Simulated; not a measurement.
# BAgSc3, r2SCAN: a self-consistent calculation at fixed positions

Program: an electronic-structure code (development build), plane waves with its own PAW datasets. The cell is a known structure type with other elements put in, then strained and with its atoms displaced. It was generated, and needn't be a real material.

## Input

Lengths are in Å, energies in eV and positions fractional. Keys for the starting density, mixing and convergence are left out.

```yaml
crystal:
  lattice:
    - [4.339022, 0.031687, -0.093564]
    - [0.031687, 4.316967, 0.027991]
    - [-0.093564, 0.027991, 4.394519]
  atoms:
    - { symbol: B, position: [0.463451, 0.510867, 0.532875] }
    - { symbol: Ag, position: [0.013373, 0.019013, 0.003757] }
    - { symbol: Sc, position: [0.014635, 0.49553, 0.518935] }
    - { symbol: Sc, position: [0.490371, 0.978197, 0.48312] }
    - { symbol: Sc, position: [0.536162, 0.517091, 0.014764] }
kpoints:
  mp_grid: { grid: [4, 4, 4], shift: [0.5, 0.0, 0.5] }
magnetization:
  spin_polarized: false
scf:
  occupations: { method: methfessel_paxton, width: 0.0311 }
  lower_state_search: "off"
hamiltonian:
  pseudopotentials: { kind: paw }
  xc: r2scan
basis:
  ecutwfc: 500
```

## Result

- Free energy: -14181.3967 eV per cell, -2836.2793 eV per atom (its zero depends on the PAW datasets)
- Energy extrapolated to zero smearing: -14181.3966 eV per cell
- Valence electrons: 55
- k-points at the start of the run: 32
- Spin: not polarised

Electrons near each atom are the smooth valence density's integral over a sphere (radii in Å: B 1.15, Ag 1.40, Sc 1.40). The spheres may overlap, only waves up to 11 Å⁻¹ are summed, and the values aren't ionic charges.

| Atom | Electrons |
|---|---|
| B 1 | 3.43 |
| Ag 2 | 18.21 |
| Sc 3 | 9.98 |
| Sc 4 | 9.92 |
| Sc 5 | 9.83 |

Long-wave Fourier components of the smooth valence density, as its integral over the cell times exp(-iG·r), in electrons:

| h k l | d, Å | Re | Im |
|---|---|---|---|
| 0 0 1 | 4.391 | 5.08 | -0.50 |
| 1 0 0 | 4.336 | 5.19 | -1.31 |
| 0 1 0 | 4.316 | 4.87 | 0.11 |
| 1 0 -1 | 3.154 | 8.07 | 0.41 |
| 0 1 1 | 3.099 | 8.26 | -3.23 |
| 1 1 0 | 3.082 | 7.59 | -5.26 |
| 0 1 -1 | 3.058 | 7.98 | -0.21 |
| 1 -1 0 | 3.036 | 7.98 | 1.52 |
| 1 0 1 | 3.021 | 8.32 | 3.02 |
| 1 1 -1 | 2.548 | 25.7 | -2.85 |
| 1 -1 -1 | 2.545 | 26.1 | -1.10 |
| 1 1 1 | 2.498 | 24.5 | -3.95 |
| 1 -1 1 | 2.453 | 24.9 | -2.18 |
| 0 0 2 | 2.196 | 23.6 | -1.75 |

This state isn't known to be the ground state.
